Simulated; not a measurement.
# Cl2O8Mo4As2, r2SCAN: a self-consistent calculation at fixed positions

Program: an electronic-structure code (development build), plane waves with its own PAW datasets. The cell is a known structure type with other elements put in, then strained and with its atoms displaced. It was generated, and needn't be a real material.

## Input

Lengths are in Å, energies in eV and positions fractional. Keys for the starting density, mixing and convergence are left out.

```yaml
crystal:
  lattice:
    - [7.037605, 0.047828, -0.231441]
    - [0.045825, 6.815242, 0.028444]
    - [-0.264441, 0.020604, 5.18779]
  atoms:
    - { symbol: Cl, position: [0.23072, 0.25979, 0.818894] }
    - { symbol: Cl, position: [0.748121, 0.7554, 0.158019] }
    - { symbol: O, position: [0.201015, 0.546053, 0.324935] }
    - { symbol: O, position: [0.802515, 0.051142, 0.721655] }
    - { symbol: O, position: [0.778112, 0.456331, 0.702404] }
    - { symbol: O, position: [0.199931, 0.971995, 0.293605] }
    - { symbol: Mo, position: [0.99126, 0.009065, 0.998808] }
    - { symbol: Mo, position: [0.994828, 0.488046, 0.971644] }
    - { symbol: O, position: [0.457913, 0.762614, 0.639176] }
    - { symbol: O, position: [0.555614, 0.262178, 0.346592] }
    - { symbol: O, position: [0.047232, 0.747903, 0.762877] }
    - { symbol: O, position: [0.938404, 0.236163, 0.263154] }
    - { symbol: Mo, position: [0.28008, 0.234988, 0.343527] }
    - { symbol: Mo, position: [0.735549, 0.743688, 0.625631] }
    - { symbol: As, position: [0.227309, 0.742227, 0.507581] }
    - { symbol: As, position: [0.752596, 0.24962, 0.494766] }
kpoints:
  mp_grid: { grid: [3, 3, 4], shift: [0.0, 0.5, 0.5] }
magnetization:
  spin_polarized: false
scf:
  occupations: { method: gaussian, width: 0.0708 }
  lower_state_search: "off"
hamiltonian:
  pseudopotentials: { kind: paw }
  xc: r2scan
basis:
  ecutwfc: 500
```

## Result

- Free energy: -36305.5400 eV per cell, -2269.0962 eV per atom (its zero depends on the PAW datasets)
- Energy extrapolated to zero smearing: -36305.5217 eV per cell
- Valence electrons: 148
- k-points at the start of the run: 18
- Spin: not polarised

Electrons near each atom are the smooth valence density's integral over a sphere (radii in Å: Cl 1.28, O 0.95, Mo 1.40, As 1.40). The spheres may overlap, only waves up to 11 Å⁻¹ are summed, and the values aren't ionic charges.

| Atom | Electrons |
|---|---|
| Cl 1 | 6.34 |
| Cl 2 | 6.31 |
| O 3 | 5.87 |
| O 4 | 5.85 |
| O 5 | 5.86 |
| O 6 | 5.83 |
| Mo 7 | 12.91 |
| Mo 8 | 12.68 |
| O 9 | 5.82 |
| O 10 | 6.06 |
| O 11 | 5.74 |
| O 12 | 5.73 |
| Mo 13 | 12.90 |
| Mo 14 | 12.79 |
| As 15 | 15.83 |
| As 16 | 16.49 |

Long-wave Fourier components of the smooth valence density, as its integral over the cell times exp(-iG·r), in electrons:

| h k l | d, Å | Re | Im |
|---|---|---|---|
| 1 0 0 | 7.016 | 30.2 | 2.45 |
| 0 1 0 | 6.815 | 0.37 | -2.18 |
| 0 0 1 | 5.176 | -24.8 | 1.45 |
| 1 1 0 | 4.923 | 5.71 | -0.15 |
| 1 -1 0 | 4.854 | -4.04 | -0.87 |
| 1 0 -1 | 4.343 | 43.4 | -2.70 |
| 0 1 1 | 4.140 | -19.1 | -5.40 |
| 0 1 -1 | 4.104 | 22.6 | 1.45 |
| 1 0 1 | 4.008 | 5.02 | 3.81 |
| 1 1 -1 | 3.664 | -18.9 | -0.45 |
| 1 -1 -1 | 3.660 | 21.2 | 5.43 |
| 2 0 0 | 3.508 | -29.4 | -1.57 |
| 1 1 1 | 3.478 | -15.7 | -2.69 |
| 1 -1 1 | 3.432 | 15.2 | -0.12 |

This state isn't known to be the ground state.
